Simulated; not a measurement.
# LuS2Os, a composed functional: a self-consistent calculation at fixed positions

Program: an electronic-structure code (development build), plane waves with its own PAW datasets. The cell is a known structure type with other elements put in, at an estimated volume. It was generated, and needn't be a real material.

## Input

Lengths are in Å, energies in eV and positions fractional. Keys for the starting density, mixing and convergence are left out.

```yaml
crystal:
  lattice:
    - [1.790349, 3.100968, 0.0]
    - [-1.790349, 3.100968, 0.0]
    - [0.0, -2.067312, 6.830035]
  atoms:
    - { symbol: Lu, position: [0.5, 0.5, 0.5], spin: 0.0 }
    - { symbol: S, position: [0.2303, 0.2303, 0.6909], spin: 0.0 }
    - { symbol: S, position: [0.7697, 0.7697, 0.3091], spin: 0.0 }
    - { symbol: Os, position: [0.0, 0.0, 0.0], spin: 2.0 }
kpoints:
  mp_grid: { grid: [4, 4, 2], shift: [0, 0, 0] }
magnetization:
  spin_polarized: true
scf:
  occupations: { method: methfessel_paxton, width: 0.0429 }
hamiltonian:
  pseudopotentials: { kind: paw }
  xc:
    exchange: pbe
    correlation: pbe
    exx: { coeff: 0.372, omega: 0.246 }
basis:
  ecutwfc: 420
```

## Result

The hybrid ran on the mesh above. Its free energy and density were then corrected to a 6×6×3 mesh, by adding the change that a PBE run showed between the two meshes.

- Free energy: -27924.0199 eV per cell, -6981.0050 eV per atom (its zero depends on the PAW datasets)
- Valence electrons: 53
- Spin: collinear
- Total spin moment of the cell: about 3.0 μB

Electrons near each atom are the smooth valence density's integral over a sphere (radii in Å: Lu 1.40, S 1.32, Os 1.40). The spheres may overlap, only waves up to 11 Å⁻¹ are summed, and the values aren't ionic charges. The spin moments are the program's own, from other spheres that don't overlap.

| Atom | Electrons | Spin moment, μB |
|---|---|---|
| Lu 1 | 23.43 | 0.02 |
| S 2 | 5.66 | 0.07 |
| S 3 | 5.66 | 0.07 |
| Os 4 | 14.18 | 2.65 |

Long-wave Fourier components of the smooth valence density, as its integral over the cell times exp(-iG·r), in electrons:

| h k l | d, Å | Re | Im |
|---|---|---|---|
| 0 0 1 | 6.830 | -12.4 | 0.00 |
| 0 0 2 | 3.415 | 24.0 | 0.00 |
| 1 0 0 | 3.066 | -7.51 | 0.00 |
| 0 1 0 | 3.066 | -7.46 | 0.00 |
| 1 1 -1 | 3.066 | -7.49 | 0.00 |
| 1 0 -1 | 2.968 | 21.0 | 0.00 |
| 0 1 -1 | 2.968 | 21.0 | 0.00 |
| 1 1 0 | 2.968 | 21.0 | 0.00 |
| 1 0 1 | 2.653 | 27.5 | 0.00 |
| 0 1 1 | 2.653 | 27.5 | 0.00 |
| 1 1 -2 | 2.653 | 27.5 | 0.00 |
| 0 1 -2 | 2.473 | -5.64 | 0.00 |
| 1 0 -2 | 2.473 | -5.78 | 0.00 |
| 1 1 1 | 2.473 | -5.78 | 0.00 |

This state isn't known to be the ground state.
